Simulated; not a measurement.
# Nb2S8Ag2Rb4, PBE: a self-consistent calculation at fixed positions

Program: an electronic-structure code (development build), plane waves with its own PAW datasets. The cell is a slab in vacuum. It was generated, and needn't be a real material.

## Input

Lengths are in Å, energies in eV and positions fractional. Keys for the starting density, mixing and convergence are left out.

```yaml
crystal:
  lattice:
    - [7.407592, 0.0, 0.0]
    - [0.863785, -12.134009, 0.0]
    - [0.0, 0.0, 15.467227]
  atoms:
    - { symbol: Nb, position: [0.216609, 0.240584, 0.057693] }
    - { symbol: Nb, position: [0.474286, 0.652272, 0.306514] }
    - { symbol: S, position: [0.9615, 0.338415, 0.096942] }
    - { symbol: S, position: [0.424309, 0.356162, 0.026051] }
    - { symbol: S, position: [0.331413, 0.102547, 0.139112] }
    - { symbol: S, position: [0.825276, 0.064849, 0.259806] }
    - { symbol: S, position: [0.726027, 0.569185, 0.236207] }
    - { symbol: S, position: [0.241074, 0.539222, 0.328235] }
    - { symbol: S, position: [0.356983, 0.794524, 0.216429] }
    - { symbol: S, position: [0.86627, 0.829667, 0.085937] }
    - { symbol: Ag, position: [0.075727, 0.180785, 0.221479] }
    - { symbol: Ag, position: [0.6626, 0.710479, 0.129306] }
    - { symbol: Rb, position: [0.517096, 0.323632, 0.248315] }
    - { symbol: Rb, position: [0.746507, 0.108744, 0.020149] }
    - { symbol: Rb, position: [0.166141, 0.575974, 0.107678] }
    - { symbol: Rb, position: [0.954047, 0.800227, 0.335692] }
kpoints:
  mp_grid: { grid: [3, 2, 1], shift: [0.0, 0.0, 0.0] }
magnetization:
  spin_polarized: false
scf:
  occupations: { method: fermi_dirac }
  lower_state_search: "off"
hamiltonian:
  pseudopotentials: { kind: paw }
  xc: pbe
basis:
  ecutwfc: 420
```

## Result

- Free energy: -44578.1074 eV per cell, -2786.1317 eV per atom (its zero depends on the PAW datasets)
- Energy extrapolated to zero smearing: -44577.8577 eV per cell
- Valence electrons: 148
- k-points at the start of the run: 4
- Spin: not polarised

Electrons near each atom are the smooth valence density's integral over a sphere (radii in Å: Nb 1.40, S 1.32, Ag 1.40, Rb 1.40). The spheres may overlap, only waves up to 11 Å⁻¹ are summed, and the values aren't ionic charges.

| Atom | Electrons |
|---|---|
| Nb 1 | 11.68 |
| Nb 2 | 11.37 |
| S 3 | 5.35 |
| S 4 | 5.38 |
| S 5 | 5.42 |
| S 6 | 5.07 |
| S 7 | 5.36 |
| S 8 | 5.29 |
| S 9 | 5.23 |
| S 10 | 5.16 |
| Ag 11 | 18.04 |
| Ag 12 | 18.14 |
| Rb 13 | 7.44 |
| Rb 14 | 7.43 |
| Rb 15 | 7.44 |
| Rb 16 | 7.43 |

Long-wave Fourier components of the smooth valence density, as its integral over the cell times exp(-iG·r), in electrons:

| h k l | d, Å | Re | Im |
|---|---|---|---|
| 0 0 1 | 15.467 | 52.6 | -105 |
| 0 1 0 | 12.134 | -8.37 | -2.78 |
| 0 1 1 | 9.547 | 7.70 | -9.20 |
| 0 1 -1 | 9.547 | -3.49 | -24.2 |
| 0 0 2 | 7.734 | -30.1 | -42.0 |
| 1 0 0 | 7.389 | 1.12 | -3.21 |
| 1 0 1 | 6.667 | -1.54 | 0.50 |
| 1 0 -1 | 6.667 | 4.30 | 2.51 |
| 0 1 2 | 6.522 | -6.21 | -11.8 |
| 0 1 -2 | 6.522 | 11.5 | -7.73 |
| 1 1 0 | 6.520 | -7.89 | -11.4 |
| 1 -1 0 | 6.121 | 44.4 | 26.4 |
| 0 2 0 | 6.067 | -42.1 | -33.4 |
| 1 1 1 | 6.008 | -40.1 | -3.43 |

This state isn't known to be the ground state.
